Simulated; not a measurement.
# Hg2W2O8, r2SCAN: a self-consistent calculation at fixed positions

Program: an electronic-structure code (development build), plane waves with its own PAW datasets. The cell matches entry 2010794 of the Crystallography Open Database, at 0.978 times its volume per atom.

## Input

Lengths are in Å, energies in eV and positions fractional. Keys for the starting density, mixing and convergence are left out.

```yaml
crystal:
  lattice:
    - [5.63802983, 2.98387887, 0.0]
    - [5.63802983, -2.98387887, 0.0]
    - [2.00964304, 0.0, -4.69811667]
  atoms:
    - { symbol: Hg, position: [0.5, 0.0, 0.0] }
    - { symbol: Hg, position: [0.0, 0.5, 0.5] }
    - { symbol: W, position: [0.1879, 0.8121, 0.75] }
    - { symbol: W, position: [0.8121, 0.1879, 0.25] }
    - { symbol: O, position: [0.1884, 0.0048, 0.9721] }
    - { symbol: O, position: [0.9952, 0.8116, 0.5279] }
    - { symbol: O, position: [0.8116, 0.9952, 0.0279] }
    - { symbol: O, position: [0.0048, 0.1884, 0.4721] }
    - { symbol: O, position: [0.4838, 0.7482, 0.5255] }
    - { symbol: O, position: [0.2518, 0.5162, 0.9745] }
    - { symbol: O, position: [0.5162, 0.2518, 0.4745] }
    - { symbol: O, position: [0.7482, 0.4838, 0.0255] }
kpoints:
  mp_grid: { grid: [4, 4, 4], shift: [0.0, 0.0, 0.5] }
magnetization:
  spin_polarized: false
scf:
  occupations: { method: fermi_dirac }
  lower_state_search: "off"
hamiltonian:
  pseudopotentials: { kind: paw }
  xc: r2scan
basis:
  ecutwfc: 500
```

## Result

- Free energy: -52998.4784 eV per cell, -4416.5399 eV per atom (its zero depends on the PAW datasets)
- Energy extrapolated to zero smearing: -52998.4784 eV per cell
- Valence electrons: 116
- k-points at the start of the run: 20
- Spin: not polarised

Electrons near each atom are the smooth valence density's integral over a sphere (radii in Å: Hg 1.40, W 1.40, O 0.95). The spheres may overlap, only waves up to 11 Å⁻¹ are summed, and the values aren't ionic charges.

| Atom | Electrons |
|---|---|
| Hg 1 | 18.62 |
| Hg 2 | 18.62 |
| W 3 | 13.81 |
| W 4 | 13.81 |
| O 5 | 5.82 |
| O 6 | 5.82 |
| O 7 | 5.82 |
| O 8 | 5.82 |
| O 9 | 5.79 |
| O 10 | 5.79 |
| O 11 | 5.79 |
| O 12 | 5.79 |

Long-wave Fourier components of the smooth valence density, as its integral over the cell times exp(-iG·r), in electrons:

| h k l | d, Å | Re | Im |
|---|---|---|---|
| 1 1 0 | 5.184 | -1.86 | 0.00 |
| 1 0 0 | 5.172 | 12.1 | 0.00 |
| 0 1 0 | 5.172 | 12.1 | 0.00 |
| 0 1 1 | 3.877 | 5.89 | 0.00 |
| 1 0 1 | 3.877 | -5.89 | 0.00 |
| 1 0 -1 | 3.181 | -39.7 | 0.00 |
| 0 1 -1 | 3.181 | 39.7 | 0.00 |
| 2 1 1 | 3.034 | 38.3 | 0.00 |
| 1 2 1 | 3.034 | -38.3 | 0.00 |
| 2 1 0 | 2.991 | 8.61 | 0.00 |
| 1 2 0 | 2.991 | 8.61 | 0.00 |
| 1 -1 0 | 2.984 | -29.3 | 0.00 |
| 2 2 0 | 2.592 | 6.08 | 0.00 |
| 2 0 0 | 2.586 | 15.4 | 0.00 |

This state isn't known to be the ground state.
